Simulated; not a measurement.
# Si, r2SCAN: a self-consistent calculation at fixed positions

Program: an electronic-structure code (development build), plane waves with its own PAW datasets. The system is an isolated atom, molecule or cluster in a periodic box.

## Input

Lengths are in Å, energies in eV and positions fractional. Keys for the starting density, mixing and convergence are left out.

```yaml
crystal:
  lattice:
    - [9.809945, 0.0, 0.0]
    - [0.0, 9.931786, 0.0]
    - [0.0, 0.0, 11.660188]
  atoms:
    - { symbol: Si, position: [0.529648, 0.548445, 0.578824] }
kpoints:
  mp_grid: { grid: [1, 1, 1], shift: [0.0, 0.0, 0.0] }
magnetization:
  spin_polarized: false
scf:
  occupations: { method: fermi_dirac }
  lower_state_search: "off"
hamiltonian:
  pseudopotentials: { kind: paw }
  xc: r2scan
basis:
  ecutwfc: 500
```

## Result

- Free energy: -633.4989 eV per cell, -633.4989 eV per atom (its zero depends on the PAW datasets)
- Energy extrapolated to zero smearing: -633.3080 eV per cell
- Valence electrons: 4
- k-points at the start of the run: 1
- Spin: not polarised

Electrons near each atom are the smooth valence density's integral over a sphere (radii in Å: Si 1.40). The spheres may overlap, only waves up to 11 Å⁻¹ are summed, and the values aren't ionic charges.

| Atom | Electrons |
|---|---|
| Si 1 | 2.53 |

Long-wave Fourier components of the smooth valence density, as its integral over the cell times exp(-iG·r), in electrons:

| h k l | d, Å | Re | Im |
|---|---|---|---|
| 0 0 1 | 11.660 | -3.18 | 1.72 |
| 0 1 0 | 9.932 | -3.33 | 1.05 |
| 1 0 0 | 9.810 | -3.42 | 0.64 |
| 0 1 1 | 7.561 | 2.20 | -2.27 |
| 0 1 -1 | 7.561 | 3.11 | 0.60 |
| 1 0 1 | 7.507 | 2.45 | -1.99 |
| 1 0 -1 | 7.507 | 3.00 | 0.96 |
| 1 1 0 | 6.979 | 2.68 | -1.43 |
| 1 -1 0 | 6.979 | 3.02 | 0.36 |
| 1 1 1 | 5.989 | -1.53 | 2.30 |
| 1 1 -1 | 5.989 | -2.76 | -0.01 |
| 1 -1 1 | 5.989 | -2.57 | 1.02 |
| 1 -1 -1 | 5.989 | -2.26 | -1.59 |
| 0 0 2 | 5.830 | 1.48 | -2.26 |

This state isn't known to be the ground state.
